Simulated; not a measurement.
# GaMn3Ir, r2SCAN: a self-consistent calculation at fixed positions

Program: an electronic-structure code (development build), plane waves with its own PAW datasets. The cell is disordered. It was generated, and needn't be a real material.

## Input

Lengths are in Å, energies in eV and positions fractional. Keys for the starting density, mixing and convergence are left out.

```yaml
crystal:
  lattice:
    - [3.327931, -0.25958, 0.456122]
    - [-0.707378, 4.763385, -0.403614]
    - [0.507603, -0.402047, 4.340922]
  atoms:
    - { symbol: Ga, position: [0.806598, 0.31211, 0.998974] }
    - { symbol: Mn, position: [0.31398, 0.131829, 0.585459] }
    - { symbol: Mn, position: [0.295986, 0.575842, 0.289685] }
    - { symbol: Mn, position: [0.953149, 0.918545, 0.159246] }
    - { symbol: Ir, position: [0.632647, 0.631644, 0.733941] }
kpoints:
  mp_grid: { grid: [6, 4, 4], shift: [0.5, 0.5, 0.0] }
magnetization:
  spin_polarized: false
scf:
  occupations: { method: fermi_dirac }
  lower_state_search: "off"
hamiltonian:
  pseudopotentials: { kind: paw }
  xc: r2scan
basis:
  ecutwfc: 500
```

## Result

- Free energy: -27446.7925 eV per cell, -5489.3585 eV per atom (its zero depends on the PAW datasets)
- Energy extrapolated to zero smearing: -27446.6646 eV per cell
- Valence electrons: 75
- k-points at the start of the run: 48
- Spin: not polarised

Electrons near each atom are the smooth valence density's integral over a sphere (radii in Å: Ga 1.40, Mn 1.40, Ir 1.40). The spheres may overlap, only waves up to 11 Å⁻¹ are summed, and the values aren't ionic charges.

| Atom | Electrons |
|---|---|
| Ga 1 | 12.79 |
| Mn 2 | 14.67 |
| Mn 3 | 15.10 |
| Mn 4 | 14.82 |
| Ir 5 | 16.24 |

Long-wave Fourier components of the smooth valence density, as its integral over the cell times exp(-iG·r), in electrons:

| h k l | d, Å | Re | Im |
|---|---|---|---|
| 0 1 0 | 4.655 | -4.92 | 2.46 |
| 0 0 1 | 4.202 | 2.35 | -3.18 |
| 0 1 -1 | 3.360 | -7.45 | 1.18 |
| 1 0 0 | 3.196 | -0.78 | -0.54 |
| 0 1 1 | 2.924 | 3.96 | -2.70 |
| 1 -1 0 | 2.910 | 13.1 | -1.81 |
| 1 0 1 | 2.868 | 3.82 | 5.91 |
| 1 -1 1 | 2.800 | 4.90 | 8.84 |
| 1 1 0 | 2.425 | 9.18 | -3.29 |
| 0 2 0 | 2.328 | 2.60 | -10.1 |
| 1 0 -1 | 2.310 | 18.3 | 27.8 |
| 1 1 1 | 2.193 | 32.4 | -15.0 |
| 0 2 -1 | 2.168 | -13.4 | 27.0 |
| 1 -1 -1 | 2.123 | -16.0 | 0.32 |

This state isn't known to be the ground state.
